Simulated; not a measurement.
# CoMnHg4Ba2, r2SCAN: a self-consistent calculation at fixed positions

Program: an electronic-structure code (development build), plane waves with its own PAW datasets. The cell is a crystal's, with a point defect. It was generated, and needn't be a real material.

## Input

Lengths are in Å, energies in eV and positions fractional. Keys for the starting density, mixing and convergence are left out.

```yaml
crystal:
  lattice:
    - [0.014149, 4.617937, -0.059112]
    - [4.45072, 0.014149, 0.027343]
    - [2.158978, 2.474849, -12.157487]
  atoms:
    - { symbol: Co, position: [0.735096, 0.271386, 0.500986] }
    - { symbol: Mn, position: [0.258188, 0.778985, 0.501712] }
    - { symbol: Hg, position: [0.480289, 0.975086, 0.993207] }
    - { symbol: Hg, position: [0.981558, 0.500509, 0.003148] }
    - { symbol: Hg, position: [0.323407, 0.324628, 0.368114] }
    - { symbol: Hg, position: [0.675049, 0.6658, 0.647637] }
    - { symbol: Ba, position: [0.111807, 0.079913, 0.783051] }
    - { symbol: Ba, position: [0.858429, 0.888095, 0.234253] }
kpoints:
  mp_grid: { grid: [4, 4, 2], shift: [0.5, 0.5, 0.5] }
magnetization:
  spin_polarized: false
scf:
  occupations: { method: fermi_dirac, width: 0.0695 }
  lower_state_search: "off"
hamiltonian:
  pseudopotentials: { kind: paw }
  xc: r2scan
basis:
  ecutwfc: 500
```

## Result

- Free energy: -76272.0376 eV per cell, -9534.0047 eV per atom (its zero depends on the PAW datasets)
- Energy extrapolated to zero smearing: -76271.9332 eV per cell
- Valence electrons: 132
- k-points at the start of the run: 16
- Spin: not polarised

Electrons near each atom are the smooth valence density's integral over a sphere (radii in Å: Co 1.39, Mn 1.40, Hg 1.40, Ba 1.40). The spheres may overlap, only waves up to 11 Å⁻¹ are summed, and the values aren't ionic charges.

| Atom | Electrons |
|---|---|
| Co 1 | 16.09 |
| Mn 2 | 13.96 |
| Hg 3 | 18.58 |
| Hg 4 | 18.58 |
| Hg 5 | 18.65 |
| Hg 6 | 18.61 |
| Ba 7 | 7.33 |
| Ba 8 | 7.31 |

Long-wave Fourier components of the smooth valence density, as its integral over the cell times exp(-iG·r), in electrons:

| h k l | d, Å | Re | Im |
|---|---|---|---|
| 0 0 1 | 12.138 | -14.5 | 1.78 |
| 0 0 2 | 6.069 | 44.2 | 2.52 |
| 1 0 1 | 4.557 | -1.23 | -2.34 |
| 1 0 0 | 4.514 | -8.46 | 2.71 |
| 0 1 0 | 4.387 | -5.88 | 0.72 |
| 0 1 1 | 4.368 | -4.72 | 6.35 |
| 1 0 2 | 4.056 | 22.8 | -2.49 |
| 0 0 3 | 4.046 | 26.1 | -1.52 |
| 1 0 -1 | 3.966 | 25.2 | -0.66 |
| 0 1 -1 | 3.920 | 24.8 | 5.40 |
| 0 1 2 | 3.879 | 22.2 | -0.02 |
| 1 0 3 | 3.390 | -27.8 | -1.14 |
| 1 0 -2 | 3.303 | -29.9 | 0.17 |
| 0 1 -2 | 3.301 | -27.8 | -6.13 |

This state isn't known to be the ground state.
